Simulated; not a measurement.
# P2Fe2O2As2, PBE: a self-consistent calculation at fixed positions

Program: an electronic-structure code (development build), plane waves with its own PAW datasets. The cell is a known structure type with other elements put in, then strained and with its atoms displaced. It was generated, and needn't be a real material.

## Input

Lengths are in Å, energies in eV and positions fractional. Keys for the starting density, mixing and convergence are left out.

```yaml
crystal:
  lattice:
    - [3.725705, 0.026971, -0.075247]
    - [0.026971, 3.697862, 0.017529]
    - [-0.162295, 0.037808, 8.16983]
  atoms:
    - { symbol: P, position: [0.2368, 0.257649, 0.143428] }
    - { symbol: P, position: [0.761572, 0.754365, 0.855721] }
    - { symbol: Fe, position: [0.749442, 0.249807, 0.496665], spin: 4, spin_axis: [-0.01986, 0.00463, 0.99979] }
    - { symbol: Fe, position: [0.248913, 0.751902, 0.497995], spin: -4, spin_axis: [-0.01986, 0.00463, 0.99979] }
    - { symbol: O, position: [0.746085, 0.245442, 0.995886] }
    - { symbol: O, position: [0.24892, 0.744318, 0.998766] }
    - { symbol: As, position: [0.249169, 0.259043, 0.657629] }
    - { symbol: As, position: [0.744051, 0.752694, 0.346223] }
kpoints:
  mp_grid: { grid: [5, 5, 3], shift: [0.0, 0.0, 0.0] }
magnetization:
  noncollinear: true
  spin_orbit: false
scf:
  occupations: { method: fermi_dirac, width: 0.0143 }
hamiltonian:
  pseudopotentials: { kind: paw }
  xc: pbe
basis:
  ecutwfc: 420
```

## Result

- Free energy: -21313.4207 eV per cell, -2664.1776 eV per atom (its zero depends on the PAW datasets)
- Energy extrapolated to zero smearing: -21313.4187 eV per cell
- Valence electrons: 84
- k-points at the start of the run: 38
- Spin: spinor wavefunctions
- Total spin moment of the cell: about (0.0, 0.0, 0.9) μB

Electrons near each atom are the smooth valence density's integral over a sphere (radii in Å: P 1.39, Fe 1.40, O 0.95, As 1.40). The spheres may overlap, only waves up to 11 Å⁻¹ are summed, and the values aren't ionic charges. The spin moments are the program's own, under a smooth weight round each atom that overlaps its neighbours', so an atom can show some of a neighbour's spin and they needn't add up to the total.

| Atom | Electrons | Spin moment (x, y, z), μB |
|---|---|---|
| P 1 | 3.95 | 0.00, 0.00, -0.01 |
| P 2 | 3.99 | 0.00, 0.00, -0.01 |
| Fe 3 | 16.43 | -0.01, 0.00, 0.49 |
| Fe 4 | 16.42 | -0.01, 0.00, 0.43 |
| O 5 | 5.49 | 0.00, 0.00, -0.01 |
| O 6 | 5.49 | 0.00, 0.00, -0.01 |
| As 7 | 14.54 | 0.00, 0.00, 0.00 |
| As 8 | 14.67 | 0.00, 0.00, 0.00 |

Long-wave Fourier components of the smooth valence density, as its integral over the cell times exp(-iG·r), in electrons:

| h k l | d, Å | Re | Im |
|---|---|---|---|
| 0 0 1 | 8.165 | -29.4 | -0.11 |
| 0 0 2 | 4.082 | 26.3 | 1.43 |
| 1 0 0 | 3.723 | -0.06 | -0.01 |
| 0 1 0 | 3.697 | -0.36 | 0.02 |
| 1 0 -1 | 3.440 | -14.6 | -0.59 |
| 0 1 1 | 3.381 | 14.7 | -0.79 |
| 0 1 -1 | 3.356 | -14.6 | 0.31 |
| 1 0 1 | 3.337 | 14.9 | 0.13 |
| 1 0 -2 | 2.808 | 20.7 | 0.81 |
| 0 1 2 | 2.754 | -19.3 | 1.14 |
| 0 1 -2 | 2.727 | 19.7 | -0.31 |
| 0 0 3 | 2.721 | 2.67 | -1.37 |
| 1 0 2 | 2.697 | -19.8 | 0.00 |
| 1 1 0 | 2.643 | 8.56 | 0.74 |

This state isn't known to be the ground state.
